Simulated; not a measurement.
# Bi2O4KEr, PBE: a self-consistent calculation at fixed positions

Program: an electronic-structure code (development build), plane waves with its own PAW datasets. The cell is a known structure type with other elements put in, then strained and with its atoms displaced. It was generated, and needn't be a real material.

## Input

Lengths are in Å, energies in eV and positions fractional. Keys for the starting density, mixing and convergence are left out.

```yaml
crystal:
  lattice:
    - [3.946216, 0.001872, 0.006289]
    - [0.001872, 3.958613, -0.004785]
    - [0.014896, -0.011334, 9.369622]
  atoms:
    - { symbol: Bi, position: [0.437719, 0.481323, 0.738942] }
    - { symbol: Bi, position: [0.46487, 0.558817, 0.278624] }
    - { symbol: O, position: [0.442067, 0.996874, 0.850914] }
    - { symbol: O, position: [0.019013, 0.498462, 0.852742] }
    - { symbol: O, position: [0.503868, 0.940131, 0.155442] }
    - { symbol: O, position: [0.035946, 0.48092, 0.146852] }
    - { symbol: K, position: [0.958387, 0.978061, 0.491428] }
    - { symbol: Er, position: [0.001157, 0.004516, 0.982162] }
kpoints:
  mp_grid: { grid: [5, 5, 2], shift: [0.5, 0.5, 0.5] }
magnetization:
  spin_polarized: true
scf:
  occupations: { method: fermi_dirac }
hamiltonian:
  pseudopotentials: { kind: paw }
  xc: pbe
basis:
  ecutwfc: 420
```

## Result

- Free energy: -40688.3257 eV per cell, -5086.0407 eV per atom (its zero depends on the PAW datasets)
- Energy extrapolated to zero smearing: -40688.2513 eV per cell
- Valence electrons: 85
- k-points at the start of the run: 25
- Spin: collinear
- Total spin moment of the cell: about 2.7 μB

Electrons near each atom are the smooth valence density's integral over a sphere (radii in Å: Bi 1.40, O 0.95, K 1.40, Er 1.40). The spheres may overlap, only waves up to 11 Å⁻¹ are summed, and the values aren't ionic charges. The spin moments are the program's own, from other spheres that don't overlap.

| Atom | Electrons | Spin moment, μB |
|---|---|---|
| Bi 1 | 13.00 | 0.00 |
| Bi 2 | 13.08 | 0.00 |
| O 3 | 5.72 | 0.01 |
| O 4 | 5.76 | 0.01 |
| O 5 | 5.72 | 0.01 |
| O 6 | 5.62 | 0.01 |
| K 7 | 7.91 | 0.00 |
| Er 8 | 19.98 | 2.66 |

Long-wave Fourier components of the smooth valence density, as its integral over the cell times exp(-iG·r), in electrons:

| h k l | d, Å | Re | Im |
|---|---|---|---|
| 0 0 1 | 9.370 | 22.8 | 1.88 |
| 0 0 2 | 4.685 | -3.67 | 7.14 |
| 0 1 0 | 3.959 | 3.33 | 4.11 |
| 1 0 0 | 3.946 | 3.98 | -7.99 |
| 0 1 -1 | 3.650 | 6.77 | -2.01 |
| 0 1 1 | 3.643 | 17.7 | -0.15 |
| 1 0 1 | 3.641 | 16.0 | -0.69 |
| 1 0 -1 | 3.633 | 10.5 | -5.28 |
| 0 0 3 | 3.123 | -2.72 | 3.57 |
| 0 1 -2 | 3.027 | 33.6 | -4.51 |
| 1 0 2 | 3.023 | 35.3 | 8.78 |
| 0 1 2 | 3.020 | 33.2 | 0.77 |
| 1 0 -2 | 3.013 | 32.7 | 4.21 |
| 1 1 0 | 2.796 | 15.1 | 1.60 |

This state isn't known to be the ground state. An open f shell has many self-consistent states, and a run often ends in a higher one.
